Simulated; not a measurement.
# As2O6Ba6B2, a composed functional: a self-consistent calculation at fixed positions

Program: an electronic-structure code (development build), plane waves with its own PAW datasets. The cell is a slab in vacuum. It was generated, and needn't be a real material.

## Input

Lengths are in Å, energies in eV and positions fractional. Keys for the starting density, mixing and convergence are left out.

```yaml
crystal:
  lattice:
    - [13.585541, 0.0, 0.0]
    - [-0.055108, 5.499736, 0.0]
    - [0.0, 0.0, 21.51517297]
  atoms:
    - { symbol: As, position: [0.982641, 0.479877, 0.60238896] }
    - { symbol: As, position: [0.485108, 0.487432, 0.60280652] }
    - { symbol: O, position: [0.245276, 0.772661, 0.50031582] }
    - { symbol: O, position: [0.746238, 0.501803, 0.39507003] }
    - { symbol: O, position: [0.244233, 0.217235, 0.50025737] }
    - { symbol: O, position: [0.736847, 0.724494, 0.48734202] }
    - { symbol: O, position: [0.237328, 0.974459, 0.59173373] }
    - { symbol: O, position: [0.747644, 0.280984, 0.48760926] }
    - { symbol: Ba, position: [0.091424, 0.498827, 0.45807372] }
    - { symbol: Ba, position: [0.590259, 0.995239, 0.52941483] }
    - { symbol: Ba, position: [0.395727, 0.504465, 0.45563368] }
    - { symbol: Ba, position: [0.88668, 0.9882, 0.53073886] }
    - { symbol: B, position: [0.744886, 0.507515, 0.45962019] }
    - { symbol: B, position: [0.24157, 0.98271, 0.53132875] }
    - { symbol: Ba, position: [0.234902, 0.47784, 0.60492997] }
    - { symbol: Ba, position: [0.732771, 0.483984, 0.60072026] }
kpoints:
  mp_grid: { grid: [2, 4, 1], shift: [0.5, 0.5, 0.0] }
magnetization:
  spin_polarized: false
scf:
  occupations: { method: fermi_dirac, width: 0.0338 }
  lower_state_search: "off"
hamiltonian:
  pseudopotentials: { kind: paw }
  xc:
    exchange: { pbe: { weight: 1.0, kappa: 0.918, mu: 0.197 } }
    correlation: pbesol
efield:
  axis: 3
  dipole_correction: true
  amplitude: -0.125
basis:
  ecutwfc: 420
```

## Result

- Free energy: -49071.2059 eV per cell, -3066.9504 eV per atom (its zero depends on the PAW datasets)
- Energy extrapolated to zero smearing: -49071.1801 eV per cell
- Valence electrons: 132
- k-points at the start of the run: 4
- Spin: not polarised

Electrons near each atom are the smooth valence density's integral over a sphere (radii in Å: As 1.40, O 0.95, Ba 1.40, B 1.15). The spheres may overlap, only waves up to 11 Å⁻¹ are summed, and the values aren't ionic charges.

| Atom | Electrons |
|---|---|
| As 1 | 13.87 |
| As 2 | 13.87 |
| O 3 | 5.86 |
| O 4 | 5.66 |
| O 5 | 5.76 |
| O 6 | 5.86 |
| O 7 | 5.88 |
| O 8 | 5.81 |
| Ba 9 | 7.33 |
| Ba 10 | 7.36 |
| Ba 11 | 7.33 |
| Ba 12 | 7.37 |
| B 13 | 5.44 |
| B 14 | 5.61 |
| Ba 15 | 7.36 |
| Ba 16 | 7.40 |

Long-wave Fourier components of the smooth valence density, as its integral over the cell times exp(-iG·r), in electrons:

| h k l | d, Å | Re | Im |
|---|---|---|---|
| 0 0 1 | 21.515 | -117 | 26.8 |
| 1 0 0 | 13.585 | -0.32 | 0.87 |
| 1 0 1 | 11.487 | 5.07 | -0.36 |
| 1 0 -1 | 11.487 | -4.47 | -0.92 |
| 0 0 2 | 10.758 | 77.6 | -40.6 |
| 1 0 2 | 8.434 | -7.26 | -0.30 |
| 1 0 -2 | 8.434 | 6.75 | 0.61 |
| 0 0 3 | 7.172 | -32.2 | 36.0 |
| 2 0 0 | 6.792 | -18.2 | 0.10 |
| 2 0 1 | 6.477 | 17.2 | 9.29 |
| 2 0 -1 | 6.477 | 19.8 | -8.75 |
| 1 0 3 | 6.342 | 5.71 | 0.62 |
| 1 0 -3 | 6.342 | -5.23 | -0.36 |
| 2 0 2 | 5.743 | -17.4 | -15.5 |

This state isn't known to be the ground state.
